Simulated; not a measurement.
# IrHo, PBE: a self-consistent calculation at fixed positions

Program: an electronic-structure code (development build), plane waves with its own PAW datasets. The cell is a known structure type with other elements put in, at an estimated volume. It was generated, and needn't be a real material.

## Input

Lengths are in Å, energies in eV and positions fractional. Keys for the starting density, mixing and convergence are left out.

```yaml
crystal:
  lattice:
    - [3.410595, 0.0, 0.0]
    - [0.0, 3.410595, 0.0]
    - [0.0, 0.0, 3.410595]
  atoms:
    - { symbol: Ir, position: [0.5, 0.5, 0.5] }
    - { symbol: Ho, position: [0.0, 0.0, 0.0] }
kpoints:
  mp_grid: { grid: [5, 5, 5], shift: [0.5, 0.5, 0.5] }
magnetization:
  spin_polarized: false
scf:
  occupations: { method: fermi_dirac }
  lower_state_search: "off"
hamiltonian:
  pseudopotentials: { kind: paw }
  xc: pbe
basis:
  ecutwfc: 420
```

## Result

- Free energy: -23253.3166 eV per cell, -11626.6583 eV per atom (its zero depends on the PAW datasets)
- Energy extrapolated to zero smearing: -23252.9962 eV per cell
- Valence electrons: 38
- k-points at the start of the run: 10
- Spin: not polarised

Electrons near each atom are the smooth valence density's integral over a sphere (radii in Å: Ir 1.40, Ho 1.40). The spheres may overlap, only waves up to 11 Å⁻¹ are summed, and the values aren't ionic charges.

| Atom | Electrons |
|---|---|
| Ir 1 | 15.87 |
| Ho 2 | 19.15 |

Long-wave Fourier components of the smooth valence density, as its integral over the cell times exp(-iG·r), in electrons:

| h k l | d, Å | Re | Im |
|---|---|---|---|
| 0 0 1 | 3.411 | 3.54 | 0.00 |
| 0 1 0 | 3.411 | 3.54 | 0.00 |
| 1 0 0 | 3.411 | 3.54 | 0.00 |
| 0 1 1 | 2.412 | 19.1 | 0.00 |
| 0 1 -1 | 2.412 | 19.1 | 0.00 |
| 1 0 1 | 2.412 | 19.1 | 0.00 |
| 1 0 -1 | 2.412 | 19.1 | 0.00 |
| 1 1 0 | 2.412 | 19.1 | 0.00 |
| 1 -1 0 | 2.412 | 19.1 | 0.00 |
| 1 1 1 | 1.969 | 3.73 | 0.00 |
| 1 1 -1 | 1.969 | 3.73 | 0.00 |
| 1 -1 1 | 1.969 | 3.73 | 0.00 |
| 1 -1 -1 | 1.969 | 3.73 | 0.00 |
| 0 0 2 | 1.705 | 11.5 | 0.00 |

This state isn't known to be the ground state.
